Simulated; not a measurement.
# AgP, a composed functional: a self-consistent calculation at fixed positions

Program: an electronic-structure code (development build), plane waves with its own PAW datasets. The system is an isolated atom, molecule or cluster in a periodic box.

## Input

Lengths are in Å, energies in eV and positions fractional. Keys for the starting density, mixing and convergence are left out.

```yaml
crystal:
  lattice:
    - [9.064141, 0.0, 0.0]
    - [0.0, 11.548196, 0.0]
    - [0.0, 0.0, 13.451859]
  atoms:
    - { symbol: Ag, position: [0.827098, 0.682037, 0.875003] }
    - { symbol: P, position: [0.864179, 0.707116, 0.033548] }
kpoints:
  mp_grid: { grid: [1, 1, 1], shift: [0.0, 0.0, 0.0] }
magnetization:
  spin_polarized: false
scf:
  occupations: { method: fermi_dirac }
  lower_state_search: "off"
hamiltonian:
  pseudopotentials: { kind: paw }
  xc: { exchange: { b88: 0.6, pbe: 0.4 }, correlation: pbe }
basis:
  ecutwfc: 420
```

## Result

- Free energy: -8354.4245 eV per cell, -4177.2123 eV per atom (its zero depends on the PAW datasets)
- Energy extrapolated to zero smearing: -8354.2859 eV per cell
- Valence electrons: 24
- k-points at the start of the run: 1
- Spin: not polarised

Electrons near each atom are the smooth valence density's integral over a sphere (radii in Å: Ag 1.40, P 1.39). The spheres may overlap, only waves up to 11 Å⁻¹ are summed, and the values aren't ionic charges.

| Atom | Electrons |
|---|---|
| Ag 1 | 18.07 |
| P 2 | 4.17 |

Long-wave Fourier components of the smooth valence density, as its integral over the cell times exp(-iG·r), in electrons:

| h k l | d, Å | Re | Im |
|---|---|---|---|
| 0 0 1 | 13.452 | 17.9 | 12.0 |
| 0 1 0 | 11.548 | -8.81 | 21.2 |
| 1 0 0 | 9.064 | 11.3 | 19.3 |
| 0 1 1 | 8.762 | -17.0 | 10.9 |
| 0 1 -1 | 8.762 | 4.13 | 20.7 |
| 1 0 1 | 7.517 | -1.68 | 19.4 |
| 1 0 -1 | 7.517 | 18.8 | 9.00 |
| 1 1 0 | 7.130 | -21.1 | 2.85 |
| 1 -1 0 | 7.130 | 13.0 | -17.2 |
| 0 0 2 | 6.726 | 3.90 | 15.7 |
| 1 1 1 | 6.300 | -15.9 | -8.84 |
| 1 1 -1 | 6.300 | -15.2 | 13.6 |
| 1 -1 1 | 6.300 | 18.3 | -5.92 |
| 1 -1 -1 | 6.300 | 0.76 | -19.7 |

This state isn't known to be the ground state.
